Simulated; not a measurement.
# Ba2P2Ag2, LDA: a self-consistent calculation at fixed positions

Program: an electronic-structure code (development build), plane waves with its own PAW datasets. The cell is strained, with displaced atoms. It was generated, and needn't be a real material.

## Input

Lengths are in Å, energies in eV and positions fractional. Keys for the starting density, mixing and convergence are left out.

```yaml
crystal:
  lattice:
    - [2.220379, 3.843174, 0.007492]
    - [-2.200644, 3.83178, -0.004286]
    - [0.023126, 0.003635, 8.666089]
  atoms:
    - { symbol: Ba, position: [0.027945, 0.004888, 0.00107] }
    - { symbol: Ba, position: [0.978658, 0.012864, 0.497993] }
    - { symbol: P, position: [0.291788, 0.353118, 0.234239] }
    - { symbol: P, position: [0.664972, 0.670364, 0.736269] }
    - { symbol: Ag, position: [0.262856, 0.377255, 0.756318] }
    - { symbol: Ag, position: [0.638072, 0.654372, 0.239769] }
kpoints:
  mp_grid: { grid: [5, 5, 2], shift: [0.0, 0.0, 0.5] }
magnetization:
  spin_polarized: false
scf:
  occupations: { method: fermi_dirac, width: 0.0166 }
  lower_state_search: "off"
hamiltonian:
  pseudopotentials: { kind: paw }
  xc: lda
basis:
  ecutwfc: 420
```

## Result

- Free energy: -27931.8062 eV per cell, -4655.3010 eV per atom (its zero depends on the PAW datasets)
- Energy extrapolated to zero smearing: -27931.8062 eV per cell
- Valence electrons: 68
- k-points at the start of the run: 25
- Spin: not polarised

Electrons near each atom are the smooth valence density's integral over a sphere (radii in Å: Ba 1.40, P 1.39, Ag 1.40). The spheres may overlap, only waves up to 11 Å⁻¹ are summed, and the values aren't ionic charges.

| Atom | Electrons |
|---|---|
| Ba 1 | 7.42 |
| Ba 2 | 7.39 |
| P 3 | 4.53 |
| P 4 | 4.57 |
| Ag 5 | 18.25 |
| Ag 6 | 18.22 |

Long-wave Fourier components of the smooth valence density, as the integral over the cell of the density times exp(-iG·r), in electrons:

| h k l | d, Å | Re | Im |
|---|---|---|---|
| 0 0 1 | 8.666 | 1.94 | -0.13 |
| 0 0 2 | 4.333 | -25.5 | -1.88 |
| 1 0 0 | 3.839 | -2.93 | -3.94 |
| 1 1 0 | 3.837 | -6.47 | -3.80 |
| 0 1 0 | 3.822 | -11.8 | 1.54 |
| 1 0 1 | 3.517 | 19.4 | 5.51 |
| 1 1 1 | 3.510 | -20.8 | -6.23 |
| 1 1 -1 | 3.508 | 19.4 | 3.86 |
| 1 0 -1 | 3.504 | -20.6 | -8.86 |
| 0 1 -1 | 3.503 | -18.0 | 2.08 |
| 0 1 1 | 3.492 | 16.1 | -1.73 |
| 0 0 3 | 2.889 | -3.87 | -0.34 |
| 1 0 2 | 2.881 | 18.4 | 4.16 |
| 1 1 2 | 2.874 | 16.7 | 2.16 |

This state isn't known to be the ground state.
